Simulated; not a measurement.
# Cd2FP2, a composed functional: a self-consistent calculation at fixed positions

Program: an electronic-structure code (development build), plane waves with its own PAW datasets. The cell is a known structure type with other elements put in, at an estimated volume, with no exact symmetry. It was generated, and needn't be a real material.

## Input

Lengths are in Å, energies in eV and positions fractional. Keys for the starting density, mixing and convergence are left out.

```yaml
crystal:
  lattice:
    - [2.15203043, 3.56684924, -0.01909647]
    - [-2.07574531, 3.52280628, 0.08129296]
    - [-0.1650309, 0.05903121, 6.50641142]
  atoms:
    - { symbol: Cd, position: [0.332183, 0.317303, 0.63742] }
    - { symbol: Cd, position: [0.667613, 0.611941, 0.353606] }
    - { symbol: F, position: [0.9999, 0.984135, 0.998597] }
    - { symbol: P, position: [0.323519, 0.347613, 0.252933] }
    - { symbol: P, position: [0.687486, 0.658815, 0.772583] }
kpoints:
  mp_grid: { grid: [5, 5, 3], shift: [0.0, 0.5, 0.5] }
magnetization:
  spin_polarized: false
scf:
  occupations: { method: fermi_dirac }
  lower_state_search: "off"
hamiltonian:
  pseudopotentials: { kind: paw }
  xc:
    exchange: { pbe: { weight: 1.0, kappa: 0.851, mu: 0.1598 } }
    correlation: pbesol
basis:
  ecutwfc: 420
```

## Result

- Free energy: -18725.9049 eV per cell, -3745.1810 eV per atom (its zero depends on the PAW datasets)
- Energy extrapolated to zero smearing: -18725.8386 eV per cell
- Valence electrons: 57
- k-points at the start of the run: 38
- Spin: not polarised

Electrons near each atom are the smooth valence density's integral over a sphere (radii in Å: Cd 1.40, F 0.96, P 1.39). The spheres may overlap, only waves up to 11 Å⁻¹ are summed, and the values aren't ionic charges.

| Atom | Electrons |
|---|---|
| Cd 1 | 18.95 |
| Cd 2 | 18.99 |
| F 3 | 6.55 |
| P 4 | 4.44 |
| P 5 | 4.17 |

Long-wave Fourier components of the smooth valence density, as its integral over the cell times exp(-iG·r), in electrons:

| h k l | d, Å | Re | Im |
|---|---|---|---|
| 0 0 1 | 6.500 | -15.5 | -0.64 |
| 1 0 0 | 3.663 | -10.9 | 0.01 |
| 0 1 0 | 3.594 | -14.2 | -3.36 |
| 1 1 0 | 3.544 | -7.97 | -1.84 |
| 0 0 2 | 3.250 | -4.18 | 0.40 |
| 1 0 -1 | 3.238 | -1.02 | 0.37 |
| 0 1 1 | 3.216 | 29.5 | 7.92 |
| 1 0 1 | 3.147 | 29.5 | 1.25 |
| 1 1 1 | 3.136 | -3.70 | -3.01 |
| 1 1 -1 | 3.087 | 28.3 | 5.53 |
| 0 1 -1 | 3.079 | 2.02 | -0.64 |
| 0 1 2 | 2.475 | -8.77 | -3.79 |
| 1 0 -2 | 2.472 | 27.7 | -1.17 |
| 1 1 2 | 2.418 | 27.0 | 6.50 |

This state isn't known to be the ground state.
